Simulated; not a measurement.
# Sn6Pr2, a composed functional: a self-consistent calculation at fixed positions

Program: an electronic-structure code (development build), plane waves with its own PAW datasets. The cell is disordered. It was generated, and needn't be a real material.

## Input

Lengths are in Å, energies in eV and positions fractional. Keys for the starting density, mixing and convergence are left out.

```yaml
crystal:
  lattice:
    - [5.093002, -0.296782, 1.092585]
    - [-0.366091, 6.352984, -1.037814]
    - [-0.974232, -0.351827, 6.481015]
  atoms:
    - { symbol: Sn, position: [0.927556, 0.816905, 0.593139] }
    - { symbol: Sn, position: [0.516216, 0.91585, 0.362147] }
    - { symbol: Sn, position: [0.735413, 0.005068, 0.99188] }
    - { symbol: Sn, position: [0.843402, 0.230616, 0.605675] }
    - { symbol: Sn, position: [0.762737, 0.583109, 0.896968] }
    - { symbol: Sn, position: [0.910077, 0.484785, 0.251903] }
    - { symbol: Pr, position: [0.391754, 0.475653, 0.505642] }
    - { symbol: Pr, position: [0.282991, 0.237741, 0.938121] }
kpoints:
  mp_grid: { grid: [4, 3, 3], shift: [0.5, 0.5, 0.5] }
magnetization:
  spin_polarized: false
scf:
  occupations: { method: fermi_dirac }
  lower_state_search: "off"
hamiltonian:
  pseudopotentials: { kind: paw }
  xc: { exchange: { pbe: 0.59, rpw86: 0.41 }, correlation: lyp }
basis:
  ecutwfc: 420
```

## Result

- Free energy: -50145.3410 eV per cell, -6268.1676 eV per atom (its zero depends on the PAW datasets)
- Energy extrapolated to zero smearing: -50144.9055 eV per cell
- Valence electrons: 110
- k-points at the start of the run: 18
- Spin: not polarised

Electrons near each atom are the smooth valence density's integral over a sphere (radii in Å: Sn 1.40, Pr 1.40). The spheres may overlap, only waves up to 11 Å⁻¹ are summed, and the values aren't ionic charges.

| Atom | Electrons |
|---|---|
| Sn 1 | 12.52 |
| Sn 2 | 12.38 |
| Sn 3 | 12.56 |
| Sn 4 | 12.56 |
| Sn 5 | 12.57 |
| Sn 6 | 12.52 |
| Pr 7 | 10.57 |
| Pr 8 | 10.53 |

Long-wave Fourier components of the smooth valence density, as its integral over the cell times exp(-iG·r), in electrons:

| h k l | d, Å | Re | Im |
|---|---|---|---|
| 0 0 1 | 6.422 | -6.66 | 5.07 |
| 0 1 0 | 6.255 | -3.10 | -2.34 |
| 1 0 0 | 5.159 | 5.37 | 29.1 |
| 0 1 -1 | 4.998 | -2.40 | -8.27 |
| 1 -1 0 | 4.273 | 0.55 | 4.38 |
| 0 1 1 | 4.097 | 5.69 | -3.81 |
| 1 0 1 | 4.096 | -6.15 | 12.1 |
| 1 0 -1 | 3.952 | 3.71 | -2.24 |
| 1 -1 1 | 3.863 | 12.2 | 13.4 |
| 1 1 0 | 3.740 | -16.4 | 3.34 |
| 1 1 -1 | 3.367 | -8.29 | -15.4 |
| 1 -1 -1 | 3.315 | 1.82 | -23.4 |
| 0 0 2 | 3.211 | 16.9 | 5.49 |
| 0 2 0 | 3.127 | 11.1 | 6.27 |

This state isn't known to be the ground state.
